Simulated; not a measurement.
# Ru2Si2O, a composed functional +U: a self-consistent calculation at fixed positions

Program: an electronic-structure code (development build), plane waves with its own PAW datasets. The cell is a known structure type with other elements put in, at an estimated volume. It was generated, and needn't be a real material.

## Input

Lengths are in Å, energies in eV and positions fractional. Keys for the starting density, mixing and convergence are left out.

```yaml
crystal:
  lattice:
    - [0.0, 3.850407, 0.0]
    - [3.850407, 0.0, 0.0]
    - [1.925204, 1.925204, -4.47445]
  atoms:
    - { symbol: Ru, position: [0.75, 0.25, 0.5] }
    - { symbol: Ru, position: [0.25, 0.75, 0.5] }
    - { symbol: Si, position: [0.375, 0.375, 0.25] }
    - { symbol: Si, position: [0.625, 0.625, 0.75] }
    - { symbol: O, position: [0.0, 0.0, 0.0] }
kpoints:
  mp_grid: { grid: [5, 5, 4], shift: [0.5, 0.5, 0.0] }
magnetization:
  spin_polarized: false
scf:
  occupations: { method: fermi_dirac }
  lower_state_search: "off"
hamiltonian:
  pseudopotentials: { kind: paw }
  xc: { exchange: slater, correlation: lyp }
  hubbard:
    projectors: all-electron-ortho-atomic
    sites: [{ species: Ru, l: d, u_eff: 2.81 }]
basis:
  ecutwfc: 420
```

## Result

- Free energy: -13141.8061 eV per cell, -2628.3612 eV per atom (its zero depends on the PAW datasets)
- Energy extrapolated to zero smearing: -13141.7311 eV per cell
- Valence electrons: 46
- k-points at the start of the run: 33
- Spin: not polarised

Electrons near each atom are the smooth valence density's integral over a sphere (radii in Å: Ru 1.40, Si 1.40, O 0.95). The spheres may overlap, only waves up to 11 Å⁻¹ are summed, and the values aren't ionic charges.

| Atom | Electrons |
|---|---|
| Ru 1 | 15.85 |
| Ru 2 | 15.85 |
| Si 3 | 4.54 |
| Si 4 | 4.54 |
| O 5 | 5.20 |

Eigenvalues of the Hubbard occupation matrices (for one spin):

- Ru 1 4d: 0.69 0.77 0.78 0.78 0.80
- Ru 2 4d: 0.69 0.77 0.78 0.78 0.80

Long-wave Fourier components of the smooth valence density, as its integral over the cell times exp(-iG·r), in electrons:

| h k l | d, Å | Re | Im |
|---|---|---|---|
| 0 0 1 | 4.474 | -20.0 | 0.00 |
| 0 1 0 | 3.537 | 2.55 | 0.00 |
| 0 1 1 | 3.537 | 2.55 | 0.00 |
| 1 0 0 | 3.537 | 2.55 | 0.00 |
| 1 0 1 | 3.537 | 2.55 | 0.00 |
| 1 1 1 | 2.723 | -12.0 | 0.00 |
| 1 -1 0 | 2.723 | -12.0 | 0.00 |
| 0 1 2 | 2.358 | 4.24 | 0.00 |
| 1 0 2 | 2.358 | 4.24 | 0.00 |
| 0 1 -1 | 2.358 | 4.24 | 0.00 |
| 1 0 -1 | 2.358 | 4.24 | 0.00 |
| 1 1 2 | 2.326 | 18.0 | 0.00 |
| 1 1 0 | 2.326 | 18.0 | 0.00 |
| 1 -1 1 | 2.326 | 18.0 | 0.00 |

This state isn't known to be the ground state.
